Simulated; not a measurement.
# CaSnB2O6, a composed functional: a self-consistent calculation at fixed positions

Program: an electronic-structure code (development build), plane waves with its own PAW datasets. The cell is strained, with displaced atoms. It was generated, and needn't be a real material.

## Input

Lengths are in Å, energies in eV and positions fractional. Keys for the starting density, mixing and convergence are left out.

```yaml
crystal:
  lattice:
    - [2.273834, 4.111065, 0.046576]
    - [-2.451761, 4.213792, 0.000538]
    - [-2.341656, 1.468848, 5.308433]
  atoms:
    - { symbol: Ca, position: [0.998053, 0.992718, 0.006387] }
    - { symbol: Sn, position: [0.52465, 0.971605, 0.519674] }
    - { symbol: B, position: [0.251673, 0.510359, 0.729678] }
    - { symbol: B, position: [0.730872, 0.508469, 0.252484] }
    - { symbol: O, position: [0.485942, 0.236757, 0.708598] }
    - { symbol: O, position: [0.302617, 0.775962, 0.723476] }
    - { symbol: O, position: [0.939534, 0.557421, 0.732828] }
    - { symbol: O, position: [0.483382, 0.796277, 0.27046] }
    - { symbol: O, position: [0.730587, 0.22908, 0.278356] }
    - { symbol: O, position: [0.031711, 0.445151, 0.2814] }
kpoints:
  mp_grid: { grid: [5, 5, 4], shift: [0.5, 0.0, 0.5] }
magnetization:
  spin_polarized: false
scf:
  occupations: { method: fermi_dirac }
  lower_state_search: "off"
hamiltonian:
  pseudopotentials: { kind: paw }
  xc:
    exchange: { pbe: { weight: 1.0, kappa: 1.217, mu: 0.137 } }
    correlation: lyp
basis:
  ecutwfc: 420
```

## Result

- Free energy: -11432.9928 eV per cell, -1143.2993 eV per atom (its zero depends on the PAW datasets)
- Energy extrapolated to zero smearing: -11432.9928 eV per cell
- Valence electrons: 66
- k-points at the start of the run: 50
- Spin: not polarised

Electrons near each atom are the smooth valence density's integral over a sphere (radii in Å: Ca 1.40, Sn 1.40, B 1.15, O 0.95). The spheres may overlap, only waves up to 11 Å⁻¹ are summed, and the values aren't ionic charges.

| Atom | Electrons |
|---|---|
| Ca 1 | 8.54 |
| Sn 2 | 13.20 |
| B 3 | 5.70 |
| B 4 | 6.33 |
| O 5 | 6.04 |
| O 6 | 5.97 |
| O 7 | 6.00 |
| O 8 | 5.97 |
| O 9 | 5.98 |
| O 10 | 5.98 |

Long-wave Fourier components of the smooth valence density, as the integral over the cell of the density times exp(-iG·r), in electrons:

| h k l | d, Å | Re | Im |
|---|---|---|---|
| 0 0 1 | 5.323 | -9.30 | 0.86 |
| 0 1 1 | 4.037 | -5.47 | -0.49 |
| 1 1 0 | 4.013 | -5.24 | -1.87 |
| 1 0 0 | 3.930 | -5.62 | 1.70 |
| 0 1 0 | 3.724 | 6.53 | 1.96 |
| 1 1 1 | 3.707 | 6.28 | -1.70 |
| 1 0 -1 | 3.567 | 6.83 | 1.23 |
| 0 1 2 | 2.872 | 21.0 | -1.65 |
| 1 0 1 | 2.869 | 21.6 | -2.95 |
| 1 1 -1 | 2.863 | 21.3 | 1.65 |
| 0 0 2 | 2.661 | -13.4 | -2.63 |
| 0 1 -1 | 2.553 | 1.96 | -0.29 |
| 1 1 2 | 2.548 | 2.38 | 3.02 |
| 1 0 -2 | 2.476 | 2.07 | -2.28 |

This state isn't known to be the ground state.
